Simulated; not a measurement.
# Se4Si2Hg4Sr2, a composed functional: a self-consistent calculation at fixed positions

Program: an electronic-structure code (development build), plane waves with its own PAW datasets. The cell is a stack of two films. It was generated, and needn't be a real material.

## Input

Lengths are in Å, energies in eV and positions fractional. Keys for the starting density, mixing and convergence are left out.

```yaml
crystal:
  lattice:
    - [5.497387, 0.002912, -0.007195]
    - [2.745657, -5.732015, -0.006019]
    - [-0.01432, 0.004622, 10.918437]
  atoms:
    - { symbol: Se, position: [0.730717, 0.424867, 0.105364] }
    - { symbol: Se, position: [0.300066, 0.745905, 0.40626] }
    - { symbol: Se, position: [0.210981, 0.458143, 0.149813] }
    - { symbol: Se, position: [0.862686, 0.705932, 0.34769] }
    - { symbol: Si, position: [0.223104, 0.227633, 0.374038] }
    - { symbol: Si, position: [0.855851, 0.968075, 0.120806] }
    - { symbol: Hg, position: [0.976897, 0.903017, 0.673134] }
    - { symbol: Hg, position: [0.750824, 0.370797, 0.892936] }
    - { symbol: Hg, position: [0.338303, 0.133794, 0.597514] }
    - { symbol: Hg, position: [0.154115, 0.549746, 0.809432] }
    - { symbol: Sr, position: [0.657937, 0.511394, 0.631887] }
    - { symbol: Sr, position: [0.448062, 0.973186, 0.856379] }
kpoints:
  mp_grid: { grid: [4, 3, 2], shift: [0.5, 0.0, 0.0] }
magnetization:
  spin_polarized: false
scf:
  occupations: { method: gaussian, width: 0.0154 }
  lower_state_search: "off"
hamiltonian:
  pseudopotentials: { kind: paw }
  xc: { exchange: { rpbe: 0.6, rpw86: 0.4 }, correlation: lyp }
basis:
  ecutwfc: 420
```

## Result

- Free energy: -85713.6992 eV per cell, -7142.8083 eV per atom (its zero depends on the PAW datasets)
- Energy extrapolated to zero smearing: -85713.6982 eV per cell
- Valence electrons: 172
- k-points at the start of the run: 12
- Spin: not polarised

Electrons near each atom are the smooth valence density's integral over a sphere (radii in Å: Se 1.40, Si 1.40, Hg 1.40, Sr 1.40). The spheres may overlap, only waves up to 11 Å⁻¹ are summed, and the values aren't ionic charges.

| Atom | Electrons |
|---|---|
| Se 1 | 15.05 |
| Se 2 | 14.86 |
| Se 3 | 14.78 |
| Se 4 | 14.80 |
| Si 5 | 2.84 |
| Si 6 | 2.73 |
| Hg 7 | 18.69 |
| Hg 8 | 18.80 |
| Hg 9 | 18.68 |
| Hg 10 | 18.72 |
| Sr 11 | 8.06 |
| Sr 12 | 8.01 |

Long-wave Fourier components of the smooth valence density, as its integral over the cell times exp(-iG·r), in electrons:

| h k l | d, Å | Re | Im |
|---|---|---|---|
| 0 0 1 | 10.918 | -3.53 | 23.6 |
| 0 1 0 | 5.734 | -30.2 | 7.04 |
| 0 0 2 | 5.459 | -15.3 | -2.81 |
| 0 1 -1 | 5.078 | -45.2 | -41.9 |
| 0 1 1 | 5.074 | -24.2 | -9.11 |
| 1 0 0 | 4.959 | 14.8 | -7.88 |
| 1 1 0 | 4.955 | 0.77 | 7.31 |
| 1 0 -1 | 4.519 | -2.81 | 20.5 |
| 1 1 -1 | 4.517 | 12.5 | -10.1 |
| 1 0 1 | 4.512 | 5.50 | 25.6 |
| 1 1 1 | 4.508 | 6.78 | 2.42 |
| 0 1 -2 | 3.955 | 31.8 | -3.89 |
| 0 1 2 | 3.952 | -20.2 | -24.6 |
| 1 0 -2 | 3.674 | -16.3 | 4.90 |

This state isn't known to be the ground state.
